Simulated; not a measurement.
# CuNiO2, PBE with spin-orbit coupling: a self-consistent calculation at fixed positions

Program: an electronic-structure code (development build), plane waves with its own PAW datasets. The cell is a known structure type with other elements put in, then strained and with its atoms displaced. It was generated, and needn't be a real material.

## Input

Lengths are in Å, energies in eV and positions fractional. Keys for the starting density, mixing and convergence are left out.

```yaml
crystal:
  lattice:
    - [0.681453, -2.770905, 0.00116]
    - [5.288233, 2.776741, 0.005846]
    - [-0.680017, 1.300563, 2.440464]
  atoms:
    - { symbol: Cu, position: [0.977224, 0.976446, 0.995677], spin: 1, spin_axis: [-0.23879, 0.4567, 0.85698] }
    - { symbol: Ni, position: [0.968145, 0.507106, 0.466201], spin: 2, spin_axis: [-0.23879, 0.4567, 0.85698] }
    - { symbol: O, position: [0.188343, 0.340455, 0.112511] }
    - { symbol: O, position: [0.74952, 0.66967, 0.882381] }
kpoints:
  mp_grid: { grid: [7, 3, 7], shift: [0.5, 0.5, 0.5] }
magnetization:
  noncollinear: true
  spin_orbit: true
scf:
  occupations: { method: fermi_dirac }
hamiltonian:
  pseudopotentials: { kind: paw_fr }
  xc: pbe
basis:
  ecutwfc: 420
```

## Result

- Free energy: -13597.7468 eV per cell, -3399.4367 eV per atom (its zero depends on the PAW datasets)
- Energy extrapolated to zero smearing: -13597.7127 eV per cell
- Valence electrons: 49
- k-points at the start of the run: 147
- Spin: spinor wavefunctions
- Total spin moment of the cell: about (-0.2, 0.4, 0.7) μB

Electrons near each atom are the smooth valence density's integral over a sphere (radii in Å: Cu 1.40, Ni 1.38, O 0.95). The spheres may overlap, only waves up to 11 Å⁻¹ are summed, and the values aren't ionic charges. The spin moments are the program's own, under a smooth weight round each atom that overlaps its neighbours', so an atom can show some of a neighbour's spin and they needn't add up to the total.

| Atom | Electrons | Spin moment (x, y, z), μB |
|---|---|---|
| Cu 1 | 18.86 | -0.01, 0.01, 0.02 |
| Ni 2 | 19.00 | -0.16, 0.31, 0.58 |
| O 3 | 5.68 | -0.04, 0.08, 0.15 |
| O 4 | 5.81 | -0.04, 0.08, 0.14 |

Long-wave Fourier components of the smooth valence density, as its integral over the cell times exp(-iG·r), in electrons:

| h k l | d, Å | Re | Im |
|---|---|---|---|
| 0 1 0 | 5.741 | -4.77 | 3.47 |
| 0 2 0 | 2.870 | 22.6 | 3.27 |
| 1 -1 0 | 2.446 | 6.80 | -1.73 |
| 1 0 -1 | 2.443 | 6.75 | 2.73 |
| 0 0 1 | 2.441 | 6.87 | -2.08 |
| 1 0 0 | 2.375 | 25.7 | 4.47 |
| 1 -1 -1 | 2.374 | 25.5 | 0.15 |
| 0 1 -1 | 2.370 | 25.5 | -1.51 |
| 1 -2 0 | 2.143 | 16.4 | -0.29 |
| 0 1 1 | 2.141 | 16.4 | 4.06 |
| 1 1 -1 | 2.140 | 16.5 | 1.62 |
| 1 -2 -1 | 2.008 | -4.57 | -4.19 |
| 1 1 0 | 2.007 | -5.00 | 0.75 |
| 0 2 -1 | 2.004 | -4.62 | 6.61 |

This state isn't known to be the ground state.
